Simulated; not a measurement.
# Cd2Ge2Pt, r2SCAN: a self-consistent calculation at fixed positions

Program: an electronic-structure code (development build), plane waves with its own PAW datasets. The cell is a known structure type with other elements put in, then strained and with its atoms displaced. It was generated, and needn't be a real material.

## Input

Lengths are in Å, energies in eV and positions fractional. Keys for the starting density, mixing and convergence are left out.

```yaml
crystal:
  lattice:
    - [2.170413, 3.746019, -0.009568]
    - [-2.090622, 3.699952, -0.011338]
    - [0.002894, -0.019724, 6.985612]
  atoms:
    - { symbol: Cd, position: [0.326604, 0.340627, 0.632649] }
    - { symbol: Cd, position: [0.644636, 0.674571, 0.361457] }
    - { symbol: Ge, position: [0.352157, 0.314905, 0.237188] }
    - { symbol: Ge, position: [0.661649, 0.668984, 0.75555] }
    - { symbol: Pt, position: [0.99087, 0.005755, 0.985835] }
kpoints:
  mp_grid: { grid: [5, 5, 3], shift: [0.0, 0.0, 0.5] }
magnetization:
  spin_polarized: false
scf:
  occupations: { method: fermi_dirac, width: 0.1214 }
  lower_state_search: "off"
hamiltonian:
  pseudopotentials: { kind: paw }
  xc: r2scan
basis:
  ecutwfc: 500
```

## Result

- Free energy: -37676.7617 eV per cell, -7535.3523 eV per atom (its zero depends on the PAW datasets)
- Energy extrapolated to zero smearing: -37676.6937 eV per cell
- Valence electrons: 86
- k-points at the start of the run: 38
- Spin: not polarised

Electrons near each atom are the smooth valence density's integral over a sphere (radii in Å: Cd 1.40, Ge 1.40, Pt 1.40). The spheres may overlap, only waves up to 11 Å⁻¹ are summed, and the values aren't ionic charges.

| Atom | Electrons |
|---|---|
| Cd 1 | 18.89 |
| Cd 2 | 18.89 |
| Ge 3 | 12.88 |
| Ge 4 | 12.88 |
| Pt 5 | 16.64 |

Long-wave Fourier components of the smooth valence density, as its integral over the cell times exp(-iG·r), in electrons:

| h k l | d, Å | Re | Im |
|---|---|---|---|
| 0 0 1 | 6.986 | -6.38 | 1.03 |
| 1 0 0 | 3.732 | -15.7 | -0.21 |
| 1 1 0 | 3.722 | -11.7 | -0.40 |
| 0 1 0 | 3.664 | -11.7 | -0.22 |
| 0 0 2 | 3.493 | -12.5 | 1.10 |
| 1 0 -1 | 3.295 | 20.0 | -2.01 |
| 1 1 -1 | 3.293 | 21.2 | 0.15 |
| 1 0 1 | 3.289 | 22.3 | 5.17 |
| 1 1 1 | 3.277 | 18.3 | 1.18 |
| 0 1 -1 | 3.249 | 19.9 | -0.37 |
| 0 1 1 | 3.240 | 20.8 | -1.56 |
| 1 1 -2 | 2.554 | -3.65 | -1.81 |
| 1 0 -2 | 2.553 | 41.8 | -0.95 |
| 1 0 2 | 2.548 | -0.92 | -0.13 |

This state isn't known to be the ground state.
